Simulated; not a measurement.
# RuCoSe2O7, LDA: a self-consistent calculation at fixed positions

Program: an electronic-structure code (development build), plane waves with its own PAW datasets. The cell is a known structure type with other elements put in, at an estimated volume, with no exact symmetry. It was generated, and needn't be a real material.

## Input

Lengths are in Å, energies in eV and positions fractional. Keys for the starting density, mixing and convergence are left out.

```yaml
crystal:
  lattice:
    - [1.8146862, -4.40978588, 0.0]
    - [2.77222826, 2.20519478, 4.38487987]
    - [-2.747853, -2.20459009, 4.38487987]
  atoms:
    - { symbol: Ru, position: [0.7229, 0.9193, 0.5309] }
    - { symbol: Co, position: [0.7262, 0.2909, 0.905] }
    - { symbol: Se, position: [0.312, 0.403, 0.425] }
    - { symbol: Se, position: [0.134, 0.809, 0.019] }
    - { symbol: O, position: [0.005, 0.249, 0.598] }
    - { symbol: O, position: [0.481, 0.265, 0.261] }
    - { symbol: O, position: [0.507, 0.54, 0.583] }
    - { symbol: O, position: [0.222, 0.533, 0.15] }
    - { symbol: O, position: [0.447, 0.995, 0.846] }
    - { symbol: O, position: [0.963, 0.659, 0.87] }
    - { symbol: O, position: [0.94, 0.973, 0.145] }
kpoints:
  mp_grid: { grid: [4, 4, 4], shift: [0.5, 0.0, 0.0] }
magnetization:
  spin_polarized: false
scf:
  occupations: { method: fermi_dirac }
  lower_state_search: "off"
hamiltonian:
  pseudopotentials: { kind: paw }
  xc: lda
basis:
  ecutwfc: 420
```

## Result

- Free energy: -25454.5405 eV per cell, -2314.0491 eV per atom (its zero depends on the PAW datasets)
- Energy extrapolated to zero smearing: -25454.3235 eV per cell
- Valence electrons: 107
- k-points at the start of the run: 32
- Spin: not polarised

Electrons near each atom are the smooth valence density's integral over a sphere (radii in Å: Ru 1.40, Co 1.39, Se 1.40, O 0.95). The spheres may overlap, only waves up to 11 Å⁻¹ are summed, and the values aren't ionic charges.

| Atom | Electrons |
|---|---|
| Ru 1 | 14.81 |
| Co 2 | 16.32 |
| Se 3 | 18.91 |
| Se 4 | 18.61 |
| O 5 | 5.85 |
| O 6 | 5.92 |
| O 7 | 5.79 |
| O 8 | 5.87 |
| O 9 | 5.76 |
| O 10 | 5.91 |
| O 11 | 5.80 |

Long-wave Fourier components of the smooth valence density, as its integral over the cell times exp(-iG·r), in electrons:

| h k l | d, Å | Re | Im |
|---|---|---|---|
| 0 1 0 | 5.372 | -1.58 | -6.06 |
| 0 0 1 | 5.359 | 4.68 | 3.53 |
| 1 0 0 | 4.578 | 0.11 | 1.01 |
| 0 1 1 | 4.385 | 5.89 | 12.9 |
| 1 -1 0 | 3.940 | -1.53 | 1.76 |
| 1 0 1 | 3.940 | -1.79 | -0.52 |
| 0 1 -1 | 3.391 | 5.16 | 3.77 |
| 1 -1 1 | 3.185 | -28.6 | -48.4 |
| 1 1 1 | 3.169 | 40.0 | -5.61 |
| 1 -1 -1 | 3.164 | -35.2 | -18.2 |
| 1 1 0 | 3.157 | 14.9 | 28.0 |
| 1 0 -1 | 3.152 | 32.1 | -0.28 |
| 0 2 1 | 2.687 | -12.8 | -11.1 |
| 0 2 0 | 2.686 | -4.16 | 24.2 |

This state isn't known to be the ground state.
